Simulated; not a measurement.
# Mn2Sn2Ir2, r2SCAN: a self-consistent calculation at fixed positions

Program: an electronic-structure code (development build), plane waves with its own PAW datasets. The cell is strained, with displaced atoms. It was generated, and needn't be a real material.

## Input

Lengths are in Å, energies in eV and positions fractional. Keys for the starting density, mixing and convergence are left out.

```yaml
crystal:
  lattice:
    - [-3.16195, 6.208942, 3.054453]
    - [3.178569, -0.030942, 3.132955]
    - [3.147191, 3.096873, 0.000437]
  atoms:
    - { symbol: Mn, position: [0.022736, 0.014651, 0.051324], spin: 4.5 }
    - { symbol: Mn, position: [0.433918, 0.548307, 0.984615], spin: 4.5 }
    - { symbol: Sn, position: [0.125427, 0.288041, 0.367534], spin: 0.0 }
    - { symbol: Sn, position: [0.599081, 0.761384, 0.411132], spin: 0.0 }
    - { symbol: Ir, position: [0.223861, 0.676172, 0.593485], spin: 1.0 }
    - { symbol: Ir, position: [0.794817, 0.260824, 0.531435], spin: 1.0 }
kpoints:
  mp_grid: { grid: [3, 5, 5], shift: [0.0, 0.0, 0.0] }
magnetization:
  spin_polarized: true
scf:
  occupations: { method: fermi_dirac }
hamiltonian:
  pseudopotentials: { kind: paw }
  xc: r2scan
basis:
  ecutwfc: 500
```

## Result

- Free energy: -43778.2855 eV per cell, -7296.3809 eV per atom (its zero depends on the PAW datasets)
- Energy extrapolated to zero smearing: -43778.2309 eV per cell
- Valence electrons: 92
- k-points at the start of the run: 38
- Spin: collinear
- Total spin moment of the cell: about 8.0 μB

Electrons near each atom are the smooth valence density's integral over a sphere (radii in Å: Mn 1.40, Sn 1.40, Ir 1.40). The spheres may overlap, only waves up to 11 Å⁻¹ are summed, and the values aren't ionic charges. The spin moments are the program's own, from other spheres that don't overlap.

| Atom | Electrons | Spin moment, μB |
|---|---|---|
| Mn 1 | 14.18 | 3.89 |
| Mn 2 | 14.63 | 3.40 |
| Sn 3 | 12.99 | -0.04 |
| Sn 4 | 12.56 | -0.02 |
| Ir 5 | 16.10 | 0.21 |
| Ir 6 | 15.91 | 0.13 |

Long-wave Fourier components of the smooth valence density, as the integral over the cell of the density times exp(-iG·r), in electrons:

| h k l | d, Å | Re | Im |
|---|---|---|---|
| 1 0 0 | 7.177 | 6.51 | -9.54 |
| 0 1 1 | 3.800 | -0.02 | -3.18 |
| 0 1 0 | 3.787 | -7.45 | 1.39 |
| 1 0 1 | 3.756 | -0.37 | -11.7 |
| 1 -1 0 | 3.649 | 7.20 | 29.1 |
| 0 0 1 | 3.601 | -13.2 | -5.49 |
| 1 1 1 | 3.601 | 2.26 | 20.4 |
| 2 0 0 | 3.589 | 0.57 | -10.4 |
| 1 -1 -1 | 3.159 | 23.4 | 6.40 |
| 1 1 0 | 3.113 | 26.2 | -9.70 |
| 2 0 1 | 3.108 | 19.7 | 3.75 |
| 2 -1 0 | 2.896 | 2.89 | -11.4 |
| 1 0 -1 | 2.861 | -3.55 | -3.18 |
| 2 1 1 | 2.842 | -8.25 | -10.8 |

A later search on this cell and these settings reached a state 6.7 meV per atom lower, so the state above isn't the ground state.
